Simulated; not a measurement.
# NaCl6YCs2, r2SCAN: a self-consistent calculation at fixed positions

Program: an electronic-structure code (development build), plane waves with its own PAW datasets. The cell is a known structure type with other elements put in, at an estimated volume. It was generated, and needn't be a real material.

## Input

Lengths are in Å, energies in eV and positions fractional. Keys for the starting density, mixing and convergence are left out.

```yaml
crystal:
  lattice:
    - [0.0, 5.407858, 5.407858]
    - [5.407858, 0.0, 5.407858]
    - [5.407858, 5.407858, 0.0]
  atoms:
    - { symbol: Na, position: [0.5, 0.5, 0.5] }
    - { symbol: Cl, position: [0.7554, 0.2446, 0.2446] }
    - { symbol: Cl, position: [0.2446, 0.7554, 0.2446] }
    - { symbol: Cl, position: [0.2446, 0.7554, 0.7554] }
    - { symbol: Cl, position: [0.7554, 0.2446, 0.7554] }
    - { symbol: Cl, position: [0.2446, 0.2446, 0.7554] }
    - { symbol: Cl, position: [0.7554, 0.7554, 0.2446] }
    - { symbol: "Y", position: [0.0, 0.0, 0.0] }
    - { symbol: Cs, position: [0.25, 0.25, 0.25] }
    - { symbol: Cs, position: [0.75, 0.75, 0.75] }
kpoints:
  mp_grid: { grid: [3, 3, 3], shift: [0.0, 0.0, 0.0] }
magnetization:
  spin_polarized: false
scf:
  occupations: { method: fermi_dirac }
  lower_state_search: "off"
hamiltonian:
  pseudopotentials: { kind: paw }
  xc: r2scan
basis:
  ecutwfc: 500
```

## Result

- Free energy: -23246.0684 eV per cell, -2324.6068 eV per atom (its zero depends on the PAW datasets)
- Energy extrapolated to zero smearing: -23246.0684 eV per cell
- Valence electrons: 80
- k-points at the start of the run: 4
- Spin: not polarised

Electrons near each atom are the smooth valence density's integral over a sphere (radii in Å: Na 1.40, Cl 1.28, Y 1.40, Cs 1.40). The spheres may overlap, only waves up to 11 Å⁻¹ are summed, and the values aren't ionic charges.

| Atom | Electrons |
|---|---|
| Na 1 | 8.26 |
| Cl 2 | 6.25 |
| Cl 3 | 6.25 |
| Cl 4 | 6.25 |
| Cl 5 | 6.25 |
| Cl 6 | 6.25 |
| Cl 7 | 6.25 |
| Y 8 | 8.76 |
| Cs 9 | 6.67 |
| Cs 10 | 6.67 |

Long-wave Fourier components of the smooth valence density, as its integral over the cell times exp(-iG·r), in electrons:

| h k l | d, Å | Re | Im |
|---|---|---|---|
| 0 0 1 | 6.245 | 1.85 | 0.00 |
| 0 1 0 | 6.245 | 1.85 | 0.00 |
| 1 0 0 | 6.245 | 1.85 | 0.00 |
| 1 1 1 | 6.245 | 1.85 | 0.00 |
| 0 1 1 | 5.408 | 15.4 | 0.00 |
| 1 0 1 | 5.408 | 15.4 | 0.00 |
| 1 1 0 | 5.408 | 15.4 | 0.00 |
| 0 1 -1 | 3.824 | 13.2 | 0.00 |
| 1 0 -1 | 3.824 | 13.2 | 0.00 |
| 1 1 2 | 3.824 | 13.2 | 0.00 |
| 1 2 1 | 3.824 | 13.2 | 0.00 |
| 1 -1 0 | 3.824 | 13.2 | 0.00 |
| 2 1 1 | 3.824 | 13.2 | 0.00 |
| 0 1 2 | 3.261 | -1.48 | 0.00 |

This state isn't known to be the ground state.
